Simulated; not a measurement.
# Sb6Sc6, r2SCAN: a self-consistent calculation at fixed positions

Program: an electronic-structure code (development build), plane waves with its own PAW datasets. The cell is a slab in vacuum. It was generated, and needn't be a real material.

## Input

Lengths are in Å, energies in eV and positions fractional. Keys for the starting density, mixing and convergence are left out.

```yaml
crystal:
  lattice:
    - [4.372749, 0.0, 0.0]
    - [0.030604, -4.474087, 0.0]
    - [0.0, 0.0, 32.09833867]
  atoms:
    - { symbol: Sb, position: [0.735462, 0.266741, 0.2656005] }
    - { symbol: Sb, position: [0.250677, 0.742824, 0.35824827] }
    - { symbol: Sb, position: [0.766831, 0.26036, 0.45300271] }
    - { symbol: Sb, position: [0.264913, 0.764993, 0.54506064] }
    - { symbol: Sb, position: [0.80246, 0.258361, 0.63860028] }
    - { symbol: Sb, position: [0.307816, 0.7875, 0.73518879] }
    - { symbol: Sc, position: [0.269798, 0.744944, 0.26481121] }
    - { symbol: Sc, position: [0.767991, 0.263571, 0.3571066] }
    - { symbol: Sc, position: [0.278965, 0.753611, 0.45503719] }
    - { symbol: Sc, position: [0.763924, 0.252554, 0.5472205] }
    - { symbol: Sc, position: [0.313039, 0.782715, 0.64078388] }
    - { symbol: Sc, position: [0.797482, 0.274175, 0.7341478] }
kpoints:
  mp_grid: { grid: [4, 4, 1], shift: [0.5, 0.5, 0.0] }
magnetization:
  spin_polarized: false
scf:
  occupations: { method: cold, width: 0.1199 }
  lower_state_search: "off"
hamiltonian:
  pseudopotentials: { kind: paw }
  xc: r2scan
efield:
  axis: 3
  dipole_correction: true
  amplitude: -0.133
basis:
  ecutwfc: 500
```

## Result

- Free energy: -51848.6177 eV per cell, -4320.7181 eV per atom (its zero depends on the PAW datasets)
- Energy extrapolated to zero smearing: -51848.6194 eV per cell
- Valence electrons: 156
- k-points at the start of the run: 8
- Spin: not polarised

Electrons near each atom are the smooth valence density's integral over a sphere (radii in Å: Sb 1.40, Sc 1.40). The spheres may overlap, only waves up to 11 Å⁻¹ are summed, and the values aren't ionic charges.

| Atom | Electrons |
|---|---|
| Sb 1 | 13.18 |
| Sb 2 | 13.21 |
| Sb 3 | 13.21 |
| Sb 4 | 13.24 |
| Sb 5 | 13.23 |
| Sb 6 | 13.16 |
| Sc 7 | 9.22 |
| Sc 8 | 9.26 |
| Sc 9 | 9.26 |
| Sc 10 | 9.26 |
| Sc 11 | 9.24 |
| Sc 12 | 9.20 |

Long-wave Fourier components of the smooth valence density, as the integral over the cell of the density times exp(-iG·r), in electrons:

| h k l | d, Å | Re | Im |
|---|---|---|---|
| 0 0 1 | 32.098 | -87.2 | -0.28 |
| 0 0 2 | 16.049 | -17.4 | -0.09 |
| 0 0 3 | 10.699 | 25.8 | 1.04 |
| 0 0 4 | 8.025 | 19.3 | -1.49 |
| 0 0 5 | 6.420 | -13.8 | 0.55 |
| 0 0 6 | 5.350 | -18.7 | 1.24 |
| 0 0 7 | 4.585 | 2.90 | -2.32 |
| 0 1 0 | 4.474 | 0.25 | -0.35 |
| 0 1 1 | 4.431 | -3.79 | 5.47 |
| 0 1 -1 | 4.431 | 3.27 | -4.95 |
| 1 0 0 | 4.373 | -2.99 | 0.47 |
| 1 0 1 | 4.333 | 3.47 | -0.21 |
| 1 0 -1 | 4.333 | -3.53 | -0.22 |
| 0 1 2 | 4.310 | -1.83 | -3.38 |

This state isn't known to be the ground state.
